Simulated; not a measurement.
# CY2, BLYP: a self-consistent calculation at fixed positions

Program: an electronic-structure code (development build), plane waves with its own PAW datasets. The system is an isolated atom, molecule or cluster in a periodic box.

## Input

Lengths are in Å, energies in eV and positions fractional. Keys for the starting density, mixing and convergence are left out.

```yaml
crystal:
  lattice:
    - [8.929764, 0.0, 0.0]
    - [0.0, 8.944813, 0.0]
    - [0.0, 0.0, 9.832803]
  atoms:
    - { symbol: C, position: [0.574504943, 0.39259906, 0.61050465] }
    - { symbol: "Y", position: [0.606739331, 0.446176777, 0.35714385] }
    - { symbol: "Y", position: [0.393260669, 0.60740094, 0.64285615] }
kpoints:
  mp_grid: { grid: [1, 1, 1], shift: [0.0, 0.0, 0.0] }
magnetization:
  spin_polarized: false
scf:
  occupations: { method: fermi_dirac }
  lower_state_search: "off"
hamiltonian:
  pseudopotentials: { kind: paw }
  xc: blyp
basis:
  ecutwfc: 420
```

## Result

- Free energy: -7966.8636 eV per cell, -2655.6212 eV per atom (its zero depends on the PAW datasets)
- Energy extrapolated to zero smearing: -7966.8027 eV per cell
- Valence electrons: 26
- k-points at the start of the run: 1
- Spin: not polarised

Electrons near each atom are the smooth valence density's integral over a sphere (radii in Å: C 1.06, Y 1.40). The spheres may overlap, only waves up to 11 Å⁻¹ are summed, and the values aren't ionic charges.

| Atom | Electrons |
|---|---|
| C 1 | 3.20 |
| Y 2 | 8.71 |
| Y 3 | 8.72 |

Long-wave Fourier components of the smooth valence density, as its integral over the cell times exp(-iG·r), in electrons:

| h k l | d, Å | Re | Im |
|---|---|---|---|
| 0 0 1 | 9.833 | -15.6 | 2.72 |
| 0 1 0 | 8.945 | -19.8 | 0.20 |
| 1 0 0 | 8.930 | -18.9 | 1.89 |
| 0 1 1 | 6.617 | 7.13 | -0.60 |
| 0 1 -1 | 6.617 | 16.8 | 1.12 |
| 1 0 1 | 6.611 | 18.7 | -3.57 |
| 1 0 -1 | 6.611 | 4.24 | 0.88 |
| 1 1 0 | 6.320 | 20.8 | -2.10 |
| 1 -1 0 | 6.320 | 8.34 | -2.44 |
| 1 1 1 | 5.316 | -15.2 | 3.73 |
| 1 1 -1 | 5.316 | -10.1 | -1.52 |
| 1 -1 1 | 5.316 | -14.2 | 0.93 |
| 1 -1 -1 | 5.316 | 3.92 | 2.83 |
| 0 0 2 | 4.916 | -2.50 | -3.48 |

This state isn't known to be the ground state.
